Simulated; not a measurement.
# Al, PBE: a self-consistent calculation at fixed positions

Program: an electronic-structure code (development build), plane waves with its own PAW datasets. The system is an isolated atom, molecule or cluster in a periodic box.

## Input

Lengths are in Å, energies in eV and positions fractional. Keys for the starting density, mixing and convergence are left out.

```yaml
crystal:
  lattice:
    - [6.855912, 0.0, 0.0]
    - [0.0, 9.027456, 0.0]
    - [0.0, 0.0, 5.784872]
  atoms:
    - { symbol: Al, position: [0.74131, 0.453698, 0.397444] }
kpoints:
  mp_grid: { grid: [1, 1, 1], shift: [0.0, 0.0, 0.0] }
magnetization:
  spin_polarized: false
scf:
  occupations: { method: fermi_dirac }
  lower_state_search: "off"
hamiltonian:
  pseudopotentials: { kind: paw }
  xc: pbe
basis:
  ecutwfc: 420
```

## Result

- Free energy: -534.0987 eV per cell, -534.0987 eV per atom (its zero depends on the PAW datasets)
- Energy extrapolated to zero smearing: -533.9903 eV per cell
- Valence electrons: 3
- k-points at the start of the run: 1
- Spin: not polarised

Electrons near each atom are the smooth valence density's integral over a sphere (radii in Å: Al 1.40). The spheres may overlap, only waves up to 11 Å⁻¹ are summed, and the values aren't ionic charges.

| Atom | Electrons |
|---|---|
| Al 1 | 1.52 |

Long-wave Fourier components of the smooth valence density, as its integral over the cell times exp(-iG·r), in electrons:

| h k l | d, Å | Re | Im |
|---|---|---|---|
| 0 1 0 | 9.027 | -2.21 | -0.66 |
| 1 0 0 | 6.856 | -0.11 | 2.09 |
| 0 0 1 | 5.785 | -1.51 | -1.14 |
| 1 1 0 | 5.460 | 0.56 | -1.54 |
| 1 -1 0 | 5.460 | -0.38 | -1.60 |
| 0 1 1 | 4.871 | 0.89 | 1.20 |
| 0 1 -1 | 4.871 | 1.40 | -0.52 |
| 0 2 0 | 4.514 | 0.90 | 0.59 |
| 1 0 1 | 4.421 | 0.87 | -1.04 |
| 1 0 -1 | 4.421 | -0.75 | -1.13 |
| 1 1 1 | 3.971 | -0.90 | 0.59 |
| 1 1 -1 | 3.971 | 0.32 | 1.03 |
| 1 -1 1 | 3.971 | -0.43 | 0.99 |
| 1 -1 -1 | 3.971 | 0.83 | 0.69 |

This state isn't known to be the ground state.
